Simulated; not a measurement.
# O9Ta2Na2Ca3F, r2SCAN: a self-consistent calculation at fixed positions

Program: an electronic-structure code (development build), plane waves with its own PAW datasets. The cell is a crystal's, with a point defect. It was generated, and needn't be a real material.

## Input

Lengths are in Å, energies in eV and positions fractional. Keys for the starting density, mixing and convergence are left out.

```yaml
crystal:
  lattice:
    - [2.833495, 4.850381, -0.242638]
    - [-2.805396, 4.834158, -0.349478]
    - [-2.667712, 1.135454, 7.690652]
  atoms:
    - { symbol: O, position: [0.157749, 0.056315, 0.30968] }
    - { symbol: O, position: [0.793937, 0.853219, 0.308197] }
    - { symbol: O, position: [0.364707, 0.484849, 0.310266] }
    - { symbol: O, position: [0.208593, 0.948505, 0.688806] }
    - { symbol: O, position: [0.636436, 0.156663, 0.694476] }
    - { symbol: O, position: [0.845294, 0.52703, 0.688181] }
    - { symbol: O, position: [0.261941, 0.73965, 0.994065] }
    - { symbol: O, position: [0.000975, 0.257932, 0.001391] }
    - { symbol: O, position: [0.732593, 0.00352, 0.999093] }
    - { symbol: Ta, position: [0.069671, 0.860664, 0.194856] }
    - { symbol: Ta, position: [0.940235, 0.126789, 0.80459] }
    - { symbol: Na, position: [0.204505, 0.597291, 0.606081] }
    - { symbol: Na, position: [0.806312, 0.402048, 0.393055] }
    - { symbol: Ca, position: [0.373988, 0.257366, 0.105414] }
    - { symbol: Ca, position: [0.624881, 0.743244, 0.890659] }
    - { symbol: Ca, position: [0.500885, 0.0, 0.499912] }
    - { symbol: F, position: [0.140652, 0.446292, 0.336167] }
kpoints:
  mp_grid: { grid: [4, 4, 3], shift: [0.5, 0.5, 0.0] }
magnetization:
  spin_polarized: false
scf:
  occupations: { method: methfessel_paxton, width: 0.2819 }
  lower_state_search: "off"
hamiltonian:
  pseudopotentials: { kind: paw }
  xc: r2scan
basis:
  ecutwfc: 500
```

## Result

- Free energy: -34272.3017 eV per cell, -2016.0177 eV per atom (its zero depends on the PAW datasets)
- Energy extrapolated to zero smearing: -34272.2870 eV per cell
- Valence electrons: 135
- k-points at the start of the run: 24
- Spin: not polarised

Electrons near each atom are the smooth valence density's integral over a sphere (radii in Å: O 0.95, Ta 1.40, Na 1.40, Ca 1.40, F 0.96). The spheres may overlap, only waves up to 11 Å⁻¹ are summed, and the values aren't ionic charges.

| Atom | Electrons |
|---|---|
| O 1 | 5.88 |
| O 2 | 5.81 |
| O 3 | 6.02 |
| O 4 | 5.85 |
| O 5 | 5.89 |
| O 6 | 5.73 |
| O 7 | 5.80 |
| O 8 | 5.83 |
| O 9 | 5.84 |
| Ta 10 | 12.42 |
| Ta 11 | 12.37 |
| Na 12 | 8.39 |
| Na 13 | 8.49 |
| Ca 14 | 8.73 |
| Ca 15 | 8.74 |
| Ca 16 | 8.70 |
| F 17 | 7.02 |

Long-wave Fourier components of the smooth valence density, as its integral over the cell times exp(-iG·r), in electrons:

| h k l | d, Å | Re | Im |
|---|---|---|---|
| 0 0 1 | 7.795 | 0.75 | -5.38 |
| 1 1 0 | 4.834 | 4.81 | 3.29 |
| 1 0 0 | 4.754 | 14.2 | -5.46 |
| 0 1 1 | 4.658 | 11.6 | 6.19 |
| 0 1 0 | 4.632 | 11.5 | -1.62 |
| 1 0 -1 | 4.552 | 17.3 | 6.09 |
| 1 1 1 | 4.275 | 21.5 | 3.30 |
| 1 1 -1 | 3.959 | -4.61 | -5.78 |
| 0 0 2 | 3.898 | -9.57 | 5.58 |
| 1 0 1 | 3.697 | -10.7 | -1.30 |
| 0 1 2 | 3.570 | 0.21 | -3.95 |
| 0 1 -1 | 3.534 | 12.1 | -3.99 |
| 1 0 -2 | 3.426 | 0.79 | -1.53 |
| 1 1 2 | 3.169 | 6.85 | -5.45 |

This state isn't known to be the ground state.
